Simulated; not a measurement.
# Ba2FeWO6, B3LYP5: a self-consistent calculation at fixed positions

Program: an electronic-structure code (development build), plane waves with its own PAW datasets. The cell is a known structure type with other elements put in, at an estimated volume. It was generated, and needn't be a real material.

## Input

Lengths are in Å, energies in eV and positions fractional. Keys for the starting density, mixing and convergence are left out.

```yaml
crystal:
  lattice:
    - [0.0, 4.018682, 4.018682]
    - [4.018682, 0.0, 4.018682]
    - [4.018682, 4.018682, 0.0]
  atoms:
    - { symbol: Ba, position: [0.25, 0.25, 0.25] }
    - { symbol: Ba, position: [0.75, 0.75, 0.75] }
    - { symbol: Fe, position: [0.5, 0.5, 0.5] }
    - { symbol: W, position: [0.0, 0.0, 0.0] }
    - { symbol: O, position: [0.7568, 0.2432, 0.2432] }
    - { symbol: O, position: [0.2432, 0.7568, 0.2432] }
    - { symbol: O, position: [0.2432, 0.7568, 0.7568] }
    - { symbol: O, position: [0.7568, 0.2432, 0.7568] }
    - { symbol: O, position: [0.2432, 0.2432, 0.7568] }
    - { symbol: O, position: [0.7568, 0.7568, 0.2432] }
kpoints:
  mp_grid: { grid: [2, 2, 2], shift: [0, 0, 0] }
magnetization:
  spin_polarized: false
scf:
  occupations: { method: fermi_dirac }
hamiltonian:
  pseudopotentials: { kind: paw }
  xc: b3lyp5
basis:
  ecutwfc: 420
```

## Result

The hybrid ran on the mesh above. Its free energy and density were then corrected to a 4×4×4 mesh, by adding the change that a BLYP run showed between the two meshes.

- Free energy: -30211.9682 eV per cell, -3021.1968 eV per atom (its zero depends on the PAW datasets)
- Valence electrons: 86
- k-points at the start of the run: 3
- Spin: not polarised

Electrons near each atom are the smooth valence density's integral over a sphere (radii in Å: Ba 1.40, Fe 1.40, W 1.40, O 0.95). The spheres may overlap, only waves up to 11 Å⁻¹ are summed, and the values aren't ionic charges.

| Atom | Electrons |
|---|---|
| Ba 1 | 7.41 |
| Ba 2 | 7.41 |
| Fe 3 | 15.81 |
| W 4 | 13.15 |
| O 5 | 5.78 |
| O 6 | 5.78 |
| O 7 | 5.78 |
| O 8 | 5.78 |
| O 9 | 5.78 |
| O 10 | 5.78 |

Long-wave Fourier components of the smooth valence density, as its integral over the cell times exp(-iG·r), in electrons:

| h k l | d, Å | Re | Im |
|---|---|---|---|
| 0 0 1 | 4.640 | -2.11 | 0.00 |
| 0 1 0 | 4.640 | -2.11 | 0.00 |
| 1 0 0 | 4.640 | -2.11 | 0.00 |
| 1 1 1 | 4.640 | -2.11 | 0.00 |
| 0 1 1 | 4.019 | 22.0 | 0.00 |
| 1 0 1 | 4.019 | 22.0 | 0.00 |
| 1 1 0 | 4.019 | 22.0 | 0.00 |
| 0 1 -1 | 2.842 | 15.1 | 0.00 |
| 1 0 -1 | 2.842 | 15.1 | 0.00 |
| 1 1 2 | 2.842 | 15.1 | 0.00 |
| 1 2 1 | 2.842 | 15.1 | 0.00 |
| 1 -1 0 | 2.842 | 15.1 | 0.00 |
| 2 1 1 | 2.842 | 15.1 | 0.00 |
| 1 1 -1 | 2.423 | -4.89 | 0.00 |

This state isn't known to be the ground state.
